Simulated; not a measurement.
# NiCrSe2, PBE: a self-consistent calculation at fixed positions

Program: an electronic-structure code (development build), plane waves with its own PAW datasets. The cell is a known structure type with other elements put in, at an estimated volume. It was generated, and needn't be a real material.

## Input

Lengths are in Å, energies in eV and positions fractional. Keys for the starting density, mixing and convergence are left out.

```yaml
crystal:
  lattice:
    - [1.74944204, 3.03011893, 0.0]
    - [-1.74944204, 3.03011893, 0.0]
    - [0.0, -2.02007996, 7.32982314]
  atoms:
    - { symbol: Ni, position: [0.0, 0.0, 0.0], spin: 2, spin_axis: [1.0, 0.0, 0.0] }
    - { symbol: Cr, position: [0.5, 0.5, 0.5], spin: 3, spin_axis: [1.0, 0.0, 0.0] }
    - { symbol: Se, position: [0.11215, 0.11215, 0.33645] }
    - { symbol: Se, position: [0.88785, 0.88785, 0.66355] }
kpoints:
  mp_grid: { grid: [6, 6, 3], shift: [0.5, 0.5, 0.0] }
magnetization:
  noncollinear: true
  spin_orbit: false
  spin_spiral: { q: [0.0, 0.0, 0.0] }
scf:
  occupations: { method: methfessel_paxton, width: 0.0215 }
hamiltonian:
  pseudopotentials: { kind: paw }
  xc: pbe
basis:
  ecutwfc: 420
```

## Result

- Free energy: -20155.0962 eV per cell, -5038.7740 eV per atom (its zero depends on the PAW datasets)
- Energy extrapolated to zero smearing: -20155.0962 eV per cell
- Valence electrons: 64
- k-points at the start of the run: 33
- Spin: spinor wavefunctions

Electrons near each atom are the smooth valence density's integral over a sphere (radii in Å: Ni 1.38, Cr 1.40, Se 1.40). The spheres may overlap, only waves up to 11 Å⁻¹ are summed, and the values aren't ionic charges. The spin moments are the program's own, under a smooth weight round each atom that overlaps its neighbours', so an atom can show some of a neighbour's spin and they needn't add up to the total. Each is in the spiral's frame at its atom.

| Atom | Electrons | Spin moment (x, y, z), μB |
|---|---|---|
| Ni 1 | 17.14 | 0.80, 0.00, 0.00 |
| Cr 2 | 14.04 | 2.40, 0.00, 0.00 |
| Se 3 | 15.39 | 0.06, 0.00, 0.00 |
| Se 4 | 15.39 | 0.06, 0.00, 0.00 |

Long-wave Fourier components of the smooth valence density, as its integral over the cell times exp(-iG·r), in electrons:

| h k l | d, Å | Re | Im |
|---|---|---|---|
| 0 0 1 | 7.330 | -11.2 | 0.00 |
| 0 0 2 | 3.665 | 13.9 | 0.00 |
| 1 1 -1 | 3.002 | 20.8 | 0.00 |
| 0 1 0 | 3.002 | 20.7 | 0.00 |
| 1 0 0 | 3.002 | 20.7 | 0.00 |
| 0 1 -1 | 2.921 | 26.1 | 0.00 |
| 1 0 -1 | 2.921 | 26.1 | 0.00 |
| 1 1 0 | 2.921 | 26.1 | 0.00 |
| 1 1 -2 | 2.654 | 2.40 | 0.00 |
| 0 1 1 | 2.654 | 2.39 | 0.00 |
| 1 0 1 | 2.654 | 2.39 | 0.00 |
| 0 1 -2 | 2.495 | -13.6 | 0.00 |
| 1 0 -2 | 2.495 | -13.6 | 0.00 |
| 1 1 1 | 2.495 | -13.6 | 0.00 |

A later search on this cell and these settings reached a state 14 meV per atom lower, so the state above isn't the ground state.
